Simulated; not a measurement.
# Ba2Ti2O6, r2SCAN +U: a self-consistent calculation at fixed positions

Program: an electronic-structure code (development build), plane waves with its own PAW datasets. The cell matches entry 9014645 of the Crystallography Open Database, at 1.023 times its volume per atom.

## Input

Lengths are in Å, energies in eV and positions fractional. Keys for the starting density, mixing and convergence are left out.

```yaml
crystal:
  lattice:
    - [-4.01554258, 0.0, 0.0]
    - [0.0, -5.71656893, 5.73319331]
    - [0.0, 2.85828447, 2.86659665]
  atoms:
    - { symbol: Ba, position: [0.0, 0.0, 0.0] }
    - { symbol: Ba, position: [0.0, 0.5, 0.0] }
    - { symbol: Ti, position: [0.5, 0.2562, 0.5124] }
    - { symbol: Ti, position: [0.5, 0.7562, 0.5124] }
    - { symbol: O, position: [0.0, 0.2437, 0.4874] }
    - { symbol: O, position: [0.0, 0.7437, 0.4874] }
    - { symbol: O, position: [0.5, 0.49592, 0.50524] }
    - { symbol: O, position: [0.5, 0.99592, 0.50524] }
    - { symbol: O, position: [0.5, 0.25262, 0.99184] }
    - { symbol: O, position: [0.5, 0.75262, 0.99184] }
kpoints:
  mp_grid: { grid: [5, 3, 5], shift: [0.5, 0.5, 0.0] }
magnetization:
  spin_polarized: true
scf:
  occupations: { method: fermi_dirac }
hamiltonian:
  pseudopotentials: { kind: paw }
  xc: r2scan
  hubbard: { projectors: atomic, sites: [{ species: Ti, l: d, u_eff: 2.45 }] }
basis:
  ecutwfc: 500
```

## Result

- Free energy: -20362.0460 eV per cell, -2036.2046 eV per atom (its zero depends on the PAW datasets)
- Energy extrapolated to zero smearing: -20362.0460 eV per cell
- Valence electrons: 80
- k-points at the start of the run: 24
- Spin: collinear, with every site's spin moment under 0.01 μB

Electrons near each atom are the smooth valence density's integral over a sphere (radii in Å: Ba 1.40, Ti 1.40, O 0.95). The spheres may overlap, only waves up to 11 Å⁻¹ are summed, and the values aren't ionic charges.

| Atom | Electrons |
|---|---|
| Ba 1 | 7.42 |
| Ba 2 | 7.42 |
| Ti 3 | 11.51 |
| Ti 4 | 11.51 |
| O 5 | 5.73 |
| O 6 | 5.73 |
| O 7 | 5.74 |
| O 8 | 5.74 |
| O 9 | 5.74 |
| O 10 | 5.74 |

Long-wave Fourier components of the smooth valence density, as its integral over the cell times exp(-iG·r), in electrons:

| h k l | d, Å | Re | Im |
|---|---|---|---|
| 0 2 0 | 4.048 | -16.9 | 1.42 |
| 0 0 1 | 4.048 | -16.9 | 1.42 |
| 1 0 0 | 4.016 | -17.0 | 0.00 |
| 0 2 1 | 2.867 | 10.8 | -1.12 |
| 0 2 -1 | 2.858 | 11.1 | 0.00 |
| 1 2 0 | 2.851 | 11.0 | -2.54 |
| 1 -2 0 | 2.851 | 11.0 | 2.54 |
| 1 0 1 | 2.851 | 11.0 | -2.54 |
| 1 0 -1 | 2.851 | 11.0 | 2.54 |
| 1 2 1 | 2.333 | 14.5 | 3.26 |
| 1 -2 -1 | 2.333 | 14.5 | -3.26 |
| 1 2 -1 | 2.329 | 14.4 | 0.00 |
| 1 -2 1 | 2.329 | 14.4 | 0.00 |
| 0 4 0 | 2.024 | 30.0 | -0.26 |

This state isn't known to be the ground state.
